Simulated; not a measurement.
# C4Tb2, PBE +U: a self-consistent calculation at fixed positions

Program: an electronic-structure code (development build), plane waves with its own PAW datasets. The cell is a known structure type with other elements put in, at an estimated volume. It was generated, and needn't be a real material.

## Input

Lengths are in Å, energies in eV and positions fractional. Keys for the starting density, mixing and convergence are left out.

```yaml
crystal:
  lattice:
    - [0.0, 3.72713842, 0.0]
    - [7.45427684, 0.0, 0.0]
    - [1.86356971, 1.86356971, -3.11733198]
  atoms:
    - { symbol: C, position: [0.399, 0.1995, 0.202] }
    - { symbol: C, position: [0.399, 0.6995, 0.202] }
    - { symbol: C, position: [0.601, 0.3005, 0.798] }
    - { symbol: C, position: [0.601, 0.8005, 0.798] }
    - { symbol: Tb, position: [0.0, 0.0, 0.0], spin: 6.0 }
    - { symbol: Tb, position: [0.0, 0.5, 0.0], spin: -6.0 }
kpoints:
  mp_grid: { grid: [6, 3, 6], shift: [0.0, 0.0, 0.0] }
magnetization:
  spin_polarized: true
scf:
  occupations: { method: fermi_dirac }
hamiltonian:
  pseudopotentials: { kind: paw }
  xc: pbe
  hubbard:
    projectors: all-electron-ortho-atomic
    sites: [{ species: Tb, l: f, u_eff: 5.38 }]
basis:
  ecutwfc: 420
```

## Result

- Free energy: -20891.4117 eV per cell, -3481.9020 eV per atom (its zero depends on the PAW datasets)
- Energy extrapolated to zero smearing: -20891.3725 eV per cell
- Valence electrons: 54
- k-points at the start of the run: 34
- Spin: collinear
- Total spin moment of the cell: about 0.0 μB

Electrons near each atom are the smooth valence density's integral over a sphere (radii in Å: C 1.06, Tb 1.40). The spheres may overlap, only waves up to 11 Å⁻¹ are summed, and the values aren't ionic charges. The spin moments are the program's own, from other spheres that don't overlap.

| Atom | Electrons | Spin moment, μB |
|---|---|---|
| C 1 | 4.31 | -0.01 |
| C 2 | 4.31 | 0.01 |
| C 3 | 4.31 | 0.01 |
| C 4 | 4.31 | -0.01 |
| Tb 5 | 16.72 | 5.96 |
| Tb 6 | 16.72 | -5.96 |

Long-wave Fourier components of the smooth valence density, as its integral over the cell times exp(-iG·r), in electrons:

| h k l | d, Å | Re | Im |
|---|---|---|---|
| 0 2 1 | 3.199 | 16.0 | 0.00 |
| 1 0 0 | 3.199 | 16.0 | 0.00 |
| 1 0 1 | 3.199 | 16.0 | 0.00 |
| 0 2 0 | 3.199 | 16.0 | 0.00 |
| 0 0 1 | 3.117 | 26.0 | 0.00 |
| 1 2 1 | 2.635 | 29.0 | 0.00 |
| 1 -2 0 | 2.635 | 29.0 | 0.00 |
| 1 2 2 | 2.013 | 16.8 | 0.00 |
| 1 -2 -1 | 2.013 | 16.8 | 0.00 |
| 1 -2 1 | 2.013 | 16.8 | 0.00 |
| 1 2 0 | 2.013 | 16.8 | 0.00 |
| 2 0 1 | 1.864 | 17.9 | 0.00 |
| 0 4 1 | 1.864 | 17.9 | 0.00 |
| 0 2 2 | 1.815 | 14.1 | 0.00 |

This state isn't known to be the ground state. An open f shell has many self-consistent states, and a run often ends in a higher one.
